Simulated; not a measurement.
# Bi2Cd2I2Se4, a composed functional: a self-consistent calculation at fixed positions

Program: an electronic-structure code (development build), plane waves with its own PAW datasets. The cell is a known structure type with other elements put in, at an estimated volume. It was generated, and needn't be a real material.

## Input

Lengths are in Å, energies in eV and positions fractional. Keys for the starting density, mixing and convergence are left out.

```yaml
crystal:
  lattice:
    - [0.0, 4.229475, 0.0]
    - [6.840216, -2.114737, 0.0]
    - [0.188671, 0.0, -10.10175]
  atoms:
    - { symbol: Bi, position: [0.28313, 0.56626, 0.30409] }
    - { symbol: Bi, position: [0.71687, 0.43374, 0.69591] }
    - { symbol: Cd, position: [0.0, 0.0, 0.5] }
    - { symbol: Cd, position: [0.0, 0.0, 0.0] }
    - { symbol: I, position: [0.63792, 0.27584, 0.0724] }
    - { symbol: I, position: [0.36208, 0.72416, 0.9276] }
    - { symbol: Se, position: [0.9196, 0.8392, 0.2559] }
    - { symbol: Se, position: [0.0804, 0.1608, 0.7441] }
    - { symbol: Se, position: [0.3567, 0.7134, 0.5534] }
    - { symbol: Se, position: [0.6433, 0.2866, 0.4466] }
kpoints:
  mp_grid: { grid: [5, 3, 2], shift: [0.5, 0.5, 0.0] }
magnetization:
  spin_polarized: false
scf:
  occupations: { method: gaussian, width: 0.1534 }
  lower_state_search: "off"
hamiltonian:
  pseudopotentials: { kind: paw }
  xc:
    exchange: { pbe: { weight: 1.0, kappa: 0.563, mu: 0.2637 } }
    correlation: pbe
basis:
  ecutwfc: 420
```

## Result

- Free energy: -78498.3871 eV per cell, -7849.8387 eV per atom (its zero depends on the PAW datasets)
- Energy extrapolated to zero smearing: -78498.3871 eV per cell
- Valence electrons: 168
- k-points at the start of the run: 16
- Spin: not polarised

Electrons near each atom are the smooth valence density's integral over a sphere (radii in Å: Bi 1.40, Cd 1.40, I 1.40, Se 1.40). The spheres may overlap, only waves up to 11 Å⁻¹ are summed, and the values aren't ionic charges.

| Atom | Electrons |
|---|---|
| Bi 1 | 12.64 |
| Bi 2 | 12.64 |
| Cd 3 | 18.62 |
| Cd 4 | 18.64 |
| I 5 | 15.11 |
| I 6 | 15.11 |
| Se 7 | 14.99 |
| Se 8 | 14.99 |
| Se 9 | 14.97 |
| Se 10 | 14.97 |

Long-wave Fourier components of the smooth valence density, as its integral over the cell times exp(-iG·r), in electrons:

| h k l | d, Å | Re | Im |
|---|---|---|---|
| 0 0 1 | 10.102 | -10.5 | 0.00 |
| 0 1 0 | 6.839 | 17.0 | 0.00 |
| 0 1 1 | 5.713 | 20.3 | 0.00 |
| 0 1 -1 | 5.615 | -2.87 | 0.00 |
| 0 0 2 | 5.051 | 27.4 | 0.00 |
| 0 1 2 | 4.100 | 14.5 | 0.00 |
| 1 0 0 | 4.041 | 17.5 | 0.00 |
| 1 -1 0 | 4.041 | 17.5 | 0.00 |
| 0 1 -2 | 4.027 | 35.9 | 0.00 |
| 1 0 1 | 3.759 | 9.73 | 0.00 |
| 1 -1 -1 | 3.759 | 9.73 | 0.00 |
| 1 -1 1 | 3.745 | -7.63 | 0.00 |
| 1 0 -1 | 3.745 | -7.63 | 0.00 |
| 0 2 0 | 3.420 | -11.7 | 0.00 |

This state isn't known to be the ground state.
